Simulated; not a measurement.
# Cs2Cl4Ag2, r2SCAN with spin-orbit coupling: a self-consistent calculation at fixed positions

Program: an electronic-structure code (development build), plane waves with its own PAW datasets. The cell is strained, with displaced atoms. It was generated, and needn't be a real material.

## Input

Lengths are in Å, energies in eV and positions fractional. Keys for the starting density, mixing and convergence are left out.

```yaml
crystal:
  lattice:
    - [4.443068, -0.027247, -0.011181]
    - [2.281337, -9.784708, -0.006438]
    - [0.014534, -0.000502, -5.639736]
  atoms:
    - { symbol: Cs, position: [0.550746, 0.829142, 0.753645] }
    - { symbol: Cs, position: [0.416532, 0.158303, 0.25582] }
    - { symbol: Cl, position: [0.260205, 0.568223, 0.763031] }
    - { symbol: Cl, position: [0.772587, 0.448287, 0.222612] }
    - { symbol: Ag, position: [0.787617, 0.404868, 0.751229] }
    - { symbol: Ag, position: [0.193072, 0.607363, 0.245158] }
    - { symbol: Cl, position: [0.982669, 0.151577, 0.770774] }
    - { symbol: Cl, position: [0.0769, 0.861668, 0.252782] }
kpoints:
  mp_grid: { grid: [4, 2, 3], shift: [0.0, 0.0, 0.0] }
magnetization:
  noncollinear: true
  spin_orbit: true
scf:
  occupations: { method: methfessel_paxton, width: 0.0807 }
hamiltonian:
  pseudopotentials: { kind: paw_fr }
  xc: r2scan
basis:
  ecutwfc: 500
```

## Result

- Free energy: -30882.8432 eV per cell, -3860.3554 eV per atom (its zero depends on the PAW datasets)
- Energy extrapolated to zero smearing: -30882.8432 eV per cell
- Valence electrons: 84
- k-points at the start of the run: 14
- Spin: spinor wavefunctions, with every site's spin moment under 0.01 μB

Electrons near each atom are the smooth valence density's integral over a sphere (radii in Å: Cs 1.40, Cl 1.28, Ag 1.40). The spheres may overlap, only waves up to 11 Å⁻¹ are summed, and the values aren't ionic charges.

| Atom | Electrons |
|---|---|
| Cs 1 | 6.69 |
| Cs 2 | 6.68 |
| Cl 3 | 6.24 |
| Cl 4 | 6.22 |
| Ag 5 | 17.93 |
| Ag 6 | 17.91 |
| Cl 7 | 6.24 |
| Cl 8 | 6.24 |

Long-wave Fourier components of the smooth valence density, as the integral over the cell of the density times exp(-iG·r), in electrons:

| h k l | d, Å | Re | Im |
|---|---|---|---|
| 0 1 0 | 9.771 | -25.3 | 1.73 |
| 0 0 1 | 5.640 | 2.70 | 0.03 |
| 0 2 0 | 4.885 | 9.23 | -1.76 |
| 0 1 1 | 4.885 | 12.6 | -1.61 |
| 0 1 -1 | 4.884 | -15.5 | 1.10 |
| 1 1 0 | 4.344 | 13.6 | -3.40 |
| 1 0 0 | 4.321 | 9.89 | -2.28 |
| 0 2 1 | 3.693 | -19.1 | -0.35 |
| 0 2 -1 | 3.692 | 20.7 | -0.76 |
| 1 2 0 | 3.691 | -28.5 | 1.61 |
| 1 -1 0 | 3.650 | -24.2 | -2.61 |
| 1 1 1 | 3.450 | 28.2 | 0.64 |
| 1 0 1 | 3.438 | -22.8 | -2.09 |
| 1 1 -1 | 3.433 | -26.5 | -1.96 |

This state isn't known to be the ground state.
